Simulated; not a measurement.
# Ho2P2, PBE +U: a self-consistent calculation at fixed positions

Program: an electronic-structure code (development build), plane waves with its own PAW datasets. The cell is a known structure type with other elements put in, at an estimated volume. It was generated, and needn't be a real material.

## Input

Lengths are in Å, energies in eV and positions fractional. Keys for the starting density, mixing and convergence are left out.

```yaml
crystal:
  lattice:
    - [5.6806445, 2.84032225, 2.84032225]
    - [2.84032225, 5.6806445, 2.84032225]
    - [2.84032225, 2.84032225, 5.6806445]
  atoms:
    - { symbol: Ho, position: [0.0, 0.0, 0.0], spin: 4.0 }
    - { symbol: Ho, position: [0.5, 0.5, 0.5], spin: 4.0 }
    - { symbol: P, position: [0.25, 0.25, 0.25] }
    - { symbol: P, position: [0.75, 0.75, 0.75] }
kpoints:
  mp_grid: { grid: [5, 5, 5], shift: [0.0, 0.0, 0.0] }
magnetization:
  spin_polarized: true
scf:
  occupations: { method: fermi_dirac }
hamiltonian:
  pseudopotentials: { kind: paw }
  xc: pbe
  hubbard:
    projectors: all-electron-ortho-atomic
    sites: [{ species: Ho, l: f, u_eff: 5.11 }]
basis:
  ecutwfc: 420
```

## Result

- Free energy: -24155.1319 eV per cell, -6038.7830 eV per atom (its zero depends on the PAW datasets)
- Energy extrapolated to zero smearing: -24155.1241 eV per cell
- Valence electrons: 52
- k-points at the start of the run: 63 (the crystal's symmetry wasn't imposed)
- Spin: collinear
- Total spin moment of the cell: about 8.0 μB

Electrons near each atom are the smooth valence density's integral over a sphere (radii in Å: Ho 1.40, P 1.39). The spheres may overlap, only waves up to 11 Å⁻¹ are summed, and the values aren't ionic charges. The spin moments are the program's own, from other spheres that don't overlap.

| Atom | Electrons | Spin moment, μB |
|---|---|---|
| Ho 1 | 18.73 | 4.00 |
| Ho 2 | 18.73 | 4.00 |
| P 3 | 4.62 | -0.04 |
| P 4 | 4.62 | -0.04 |

Long-wave Fourier components of the smooth valence density, as its integral over the cell times exp(-iG·r), in electrons:

| h k l | d, Å | Re | Im |
|---|---|---|---|
| 0 1 1 | 3.280 | 23.9 | 0.00 |
| 1 0 1 | 3.280 | 23.9 | 0.00 |
| 1 1 0 | 3.280 | 23.9 | 0.00 |
| 2 2 2 | 3.280 | 23.9 | 0.00 |
| 1 1 2 | 2.840 | 28.9 | 0.00 |
| 1 2 1 | 2.840 | 28.9 | 0.00 |
| 2 1 1 | 2.840 | 28.9 | 0.00 |
| 3 3 2 | 2.008 | 19.2 | 0.00 |
| 0 1 -1 | 2.008 | 19.2 | 0.00 |
| 1 0 -1 | 2.008 | 19.2 | 0.00 |
| 1 -1 0 | 2.008 | 19.2 | 0.00 |
| 2 3 3 | 2.008 | 19.2 | 0.00 |
| 3 2 3 | 2.008 | 19.2 | 0.00 |
| 1 2 3 | 1.713 | 15.2 | 0.00 |

This state isn't known to be the ground state. An open f shell has many self-consistent states, and a run often ends in a higher one.
